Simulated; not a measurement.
# O3LaV, r2SCAN: a self-consistent calculation at fixed positions

Program: an electronic-structure code (development build), plane waves with its own PAW datasets. The cell is strained, with displaced atoms. It was generated, and needn't be a real material.

## Input

Lengths are in Å, energies in eV and positions fractional. Keys for the starting density, mixing and convergence are left out.

```yaml
crystal:
  lattice:
    - [4.026861, 0.039231, -0.036184]
    - [0.039231, 4.031645, 0.049517]
    - [-0.036184, 0.049517, 3.922519]
  atoms:
    - { symbol: O, position: [0.512582, 0.49733, 0.992952] }
    - { symbol: O, position: [0.999004, 0.494847, 0.497823] }
    - { symbol: O, position: [0.497629, 0.000553, 0.510889] }
    - { symbol: La, position: [0.995997, 0.001643, 0.993504] }
    - { symbol: V, position: [0.493788, 0.508173, 0.499303] }
kpoints:
  mp_grid: { grid: [5, 5, 5], shift: [0.0, 0.0, 0.5] }
magnetization:
  spin_polarized: false
scf:
  occupations: { method: gaussian, width: 0.092 }
  lower_state_search: "off"
hamiltonian:
  pseudopotentials: { kind: paw }
  xc: r2scan
basis:
  ecutwfc: 500
```

## Result

- Free energy: -10895.0164 eV per cell, -2179.0033 eV per atom (its zero depends on the PAW datasets)
- Energy extrapolated to zero smearing: -10895.0084 eV per cell
- Valence electrons: 42
- k-points at the start of the run: 63
- Spin: not polarised

Electrons near each atom are the smooth valence density's integral over a sphere (radii in Å: O 0.95, La 1.40, V 1.40). The spheres may overlap, only waves up to 11 Å⁻¹ are summed, and the values aren't ionic charges.

| Atom | Electrons |
|---|---|
| O 1 | 5.74 |
| O 2 | 5.71 |
| O 3 | 5.71 |
| La 4 | 8.04 |
| V 5 | 12.97 |

Long-wave Fourier components of the smooth valence density, as the integral over the cell of the density times exp(-iG·r), in electrons:

| h k l | d, Å | Re | Im |
|---|---|---|---|
| 0 1 0 | 4.030 | -9.09 | 0.17 |
| 1 0 0 | 4.026 | -9.09 | 0.13 |
| 0 0 1 | 3.921 | -9.11 | 0.71 |
| 1 1 0 | 2.877 | 7.30 | -0.54 |
| 0 1 1 | 2.846 | 7.21 | -0.01 |
| 1 0 -1 | 2.835 | 7.18 | 1.16 |
| 1 -1 0 | 2.820 | 7.04 | 0.46 |
| 1 0 1 | 2.783 | 6.96 | 0.41 |
| 0 1 -1 | 2.776 | 6.94 | -0.70 |
| 1 1 1 | 2.325 | 6.62 | 0.10 |
| 1 -1 -1 | 2.324 | 6.60 | -0.94 |
| 1 1 -1 | 2.314 | 6.55 | 0.05 |
| 1 -1 1 | 2.257 | 6.31 | -0.86 |
| 0 2 0 | 2.015 | 16.3 | -0.34 |

This state isn't known to be the ground state.
